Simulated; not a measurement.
# Ni2S2Tl, PBE: a self-consistent calculation at fixed positions

Program: an electronic-structure code (development build), plane waves with its own PAW datasets. The cell is strained, with displaced atoms. It was generated, and needn't be a real material.

## Input

Lengths are in Å, energies in eV and positions fractional. Keys for the starting density, mixing and convergence are left out.

```yaml
crystal:
  lattice:
    - [-0.020252, 3.661931, -0.022645]
    - [3.755602, -0.020252, -0.003461]
    - [1.873503, 1.858969, -6.64056]
  atoms:
    - { symbol: Ni, position: [0.776564, 0.323514, 0.441587] }
    - { symbol: Ni, position: [0.299723, 0.79813, 0.474876] }
    - { symbol: S, position: [0.328426, 0.32832, 0.308921] }
    - { symbol: S, position: [0.608289, 0.550232, 0.745848] }
    - { symbol: Tl, position: [0.965881, 0.989786, 0.996776] }
kpoints:
  mp_grid: { grid: [5, 5, 3], shift: [0.5, 0.5, 0.5] }
magnetization:
  spin_polarized: false
scf:
  occupations: { method: cold, width: 0.0192 }
  lower_state_search: "off"
hamiltonian:
  pseudopotentials: { kind: paw }
  xc: pbe
basis:
  ecutwfc: 420
```

## Result

- Free energy: -24928.1006 eV per cell, -4985.6201 eV per atom (its zero depends on the PAW datasets)
- Energy extrapolated to zero smearing: -24928.1004 eV per cell
- Valence electrons: 61
- k-points at the start of the run: 38
- Spin: not polarised

Electrons near each atom are the smooth valence density's integral over a sphere (radii in Å: Ni 1.38, S 1.32, Tl 1.40). The spheres may overlap, only waves up to 11 Å⁻¹ are summed, and the values aren't ionic charges.

| Atom | Electrons |
|---|---|
| Ni 1 | 18.16 |
| Ni 2 | 17.90 |
| S 3 | 5.99 |
| S 4 | 5.20 |
| Tl 5 | 11.18 |

Long-wave Fourier components of the smooth valence density, as its integral over the cell times exp(-iG·r), in electrons:

| h k l | d, Å | Re | Im |
|---|---|---|---|
| 0 0 1 | 6.627 | -23.1 | -8.07 |
| 0 1 1 | 3.615 | 4.27 | 0.08 |
| 0 1 0 | 3.611 | 1.23 | -0.48 |
| 1 0 1 | 3.540 | 8.81 | 1.81 |
| 1 0 0 | 3.519 | 1.67 | 1.45 |
| 0 0 2 | 3.314 | 26.3 | 16.2 |
| 0 1 2 | 2.864 | 14.5 | 1.35 |
| 0 1 -1 | 2.859 | 13.5 | -0.68 |
| 1 0 2 | 2.836 | 3.32 | -1.07 |
| 1 0 -1 | 2.803 | 9.27 | 3.10 |
| 1 -1 0 | 2.636 | -15.1 | -3.40 |
| 1 1 1 | 2.607 | -14.4 | 12.1 |
| 1 -1 1 | 2.456 | 26.9 | 10.2 |
| 1 -1 -1 | 2.443 | 28.2 | -2.16 |

This state isn't known to be the ground state.
